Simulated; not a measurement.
# Rh8W2Yb2, PBE: a self-consistent calculation at fixed positions

Program: an electronic-structure code (development build), plane waves with its own PAW datasets. The cell is disordered. It was generated, and needn't be a real material.

## Input

Lengths are in Å, energies in eV and positions fractional. Keys for the starting density, mixing and convergence are left out.

```yaml
crystal:
  lattice:
    - [5.396105, -0.349841, 0.373131]
    - [0.923822, 5.797771, 0.263579]
    - [0.115993, 0.651651, 5.695319]
  atoms:
    - { symbol: Rh, position: [0.971827, 0.467648, 0.122074] }
    - { symbol: Rh, position: [0.041062, 0.101702, 0.820216] }
    - { symbol: Rh, position: [0.341938, 0.259161, 0.00396] }
    - { symbol: Rh, position: [0.276964, 0.020286, 0.365561] }
    - { symbol: Rh, position: [0.652176, 0.84577, 0.503341] }
    - { symbol: Rh, position: [0.861536, 0.185393, 0.445123] }
    - { symbol: Rh, position: [0.959051, 0.882123, 0.193257] }
    - { symbol: Rh, position: [0.341152, 0.311505, 0.580072] }
    - { symbol: W, position: [0.344523, 0.624528, 0.237512] }
    - { symbol: W, position: [0.630693, 0.860956, 0.930029] }
    - { symbol: Yb, position: [0.141074, 0.696283, 0.701245] }
    - { symbol: Yb, position: [0.710838, 0.448264, 0.764774] }
kpoints:
  mp_grid: { grid: [4, 3, 3], shift: [0.5, 0.0, 0.0] }
magnetization:
  spin_polarized: false
scf:
  occupations: { method: fermi_dirac }
  lower_state_search: "off"
hamiltonian:
  pseudopotentials: { kind: paw }
  xc: pbe
basis:
  ecutwfc: 420
```

## Result

- Free energy: -99573.2787 eV per cell, -8297.7732 eV per atom (its zero depends on the PAW datasets)
- Energy extrapolated to zero smearing: -99573.0234 eV per cell
- Valence electrons: 212
- k-points at the start of the run: 18
- Spin: not polarised

Electrons near each atom are the smooth valence density's integral over a sphere (radii in Å: Rh 1.40, W 1.40, Yb 1.40). The spheres may overlap, only waves up to 11 Å⁻¹ are summed, and the values aren't ionic charges.

| Atom | Electrons |
|---|---|
| Rh 1 | 16.78 |
| Rh 2 | 17.03 |
| Rh 3 | 16.96 |
| Rh 4 | 17.21 |
| Rh 5 | 16.96 |
| Rh 6 | 16.86 |
| Rh 7 | 17.16 |
| Rh 8 | 16.94 |
| W 9 | 12.79 |
| W 10 | 12.66 |
| Yb 11 | 22.60 |
| Yb 12 | 22.79 |

Long-wave Fourier components of the smooth valence density, as its integral over the cell times exp(-iG·r), in electrons:

| h k l | d, Å | Re | Im |
|---|---|---|---|
| 0 1 0 | 5.781 | 2.85 | -3.40 |
| 0 0 1 | 5.647 | -7.67 | 15.1 |
| 1 0 0 | 5.383 | 19.3 | -10.2 |
| 0 1 1 | 4.390 | -7.44 | -20.9 |
| 1 1 0 | 4.116 | 0.88 | -0.50 |
| 1 0 1 | 4.034 | -0.30 | -3.91 |
| 1 -1 0 | 3.784 | 12.2 | -5.67 |
| 1 0 -1 | 3.772 | 17.1 | 4.69 |
| 0 1 -1 | 3.762 | -18.5 | 16.7 |
| 1 1 1 | 3.614 | -9.08 | 9.97 |
| 1 -1 -1 | 3.224 | -7.45 | -8.94 |
| 1 1 -1 | 3.098 | -13.1 | -10.8 |
| 1 -1 1 | 3.069 | 20.0 | -7.79 |
| 0 2 0 | 2.890 | -6.13 | 12.0 |

This state isn't known to be the ground state.
